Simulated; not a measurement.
# B2Fe2Ho, PBE +U: a self-consistent calculation at fixed positions

Program: an electronic-structure code (development build), plane waves with its own PAW datasets. The cell is strained, with displaced atoms. It was generated, and needn't be a real material.

## Input

Lengths are in Å, energies in eV and positions fractional. Keys for the starting density, mixing and convergence are left out.

```yaml
crystal:
  lattice:
    - [0.017407, 3.613869, 0.007316]
    - [3.629466, 0.017407, 0.01178]
    - [1.807697, 1.805863, -4.818494]
  atoms:
    - { symbol: B, position: [0.382714, 0.364922, 0.252944] }
    - { symbol: B, position: [0.623652, 0.644657, 0.752475] }
    - { symbol: Fe, position: [0.732577, 0.26596, 0.51204] }
    - { symbol: Fe, position: [0.255171, 0.755808, 0.482786] }
    - { symbol: Ho, position: [0.009369, 0.02181, 0.999587] }
kpoints:
  mp_grid: { grid: [5, 5, 4], shift: [0.5, 0.0, 0.0] }
magnetization:
  spin_polarized: true
scf:
  occupations: { method: fermi_dirac, width: 0.0662 }
hamiltonian:
  pseudopotentials: { kind: paw }
  xc: pbe
  hubbard:
    projectors: all-electron-ortho-atomic
    sites:
      - { species: Fe, l: d, u_eff: 6.26 }
      - { species: Ho, l: f, u_eff: 4.74 }
basis:
  ecutwfc: 420
```

## Result

- Free energy: -20584.5041 eV per cell, -4116.9008 eV per atom (its zero depends on the PAW datasets)
- Energy extrapolated to zero smearing: -20584.4885 eV per cell
- Valence electrons: 59
- k-points at the start of the run: 51
- Spin: collinear
- Total spin moment of the cell: about 1.0 μB

Electrons near each atom are the smooth valence density's integral over a sphere (radii in Å: B 1.15, Fe 1.40, Ho 1.40). The spheres may overlap, only waves up to 11 Å⁻¹ are summed, and the values aren't ionic charges. The spin moments are the program's own, from other spheres that don't overlap.

| Atom | Electrons | Spin moment, μB |
|---|---|---|
| B 1 | 2.80 | -0.16 |
| B 2 | 2.76 | -0.16 |
| Fe 3 | 16.06 | 2.61 |
| Fe 4 | 16.06 | 2.58 |
| Ho 5 | 18.87 | -4.06 |

Long-wave Fourier components of the smooth valence density, as its integral over the cell times exp(-iG·r), in electrons:

| h k l | d, Å | Re | Im |
|---|---|---|---|
| 0 0 1 | 4.828 | -10.5 | -0.41 |
| 0 1 0 | 3.405 | 11.5 | -1.88 |
| 0 1 1 | 3.390 | 14.9 | -2.00 |
| 1 0 0 | 3.389 | 10.4 | -0.88 |
| 1 0 1 | 3.380 | 11.6 | -0.75 |
| 1 1 1 | 2.573 | -7.01 | -2.14 |
| 1 -1 0 | 2.549 | -6.65 | -1.26 |
| 0 1 -1 | 2.416 | 11.4 | -1.48 |
| 0 0 2 | 2.414 | 28.8 | 0.76 |
| 1 0 -1 | 2.408 | 15.7 | -0.63 |
| 0 1 2 | 2.400 | 7.97 | -1.39 |
| 1 0 2 | 2.399 | 14.7 | -0.51 |
| 1 1 0 | 2.278 | 29.2 | -2.62 |
| 1 1 2 | 2.264 | 29.0 | -1.96 |

This state isn't known to be the ground state. An open f shell has many self-consistent states, and a run often ends in a higher one.
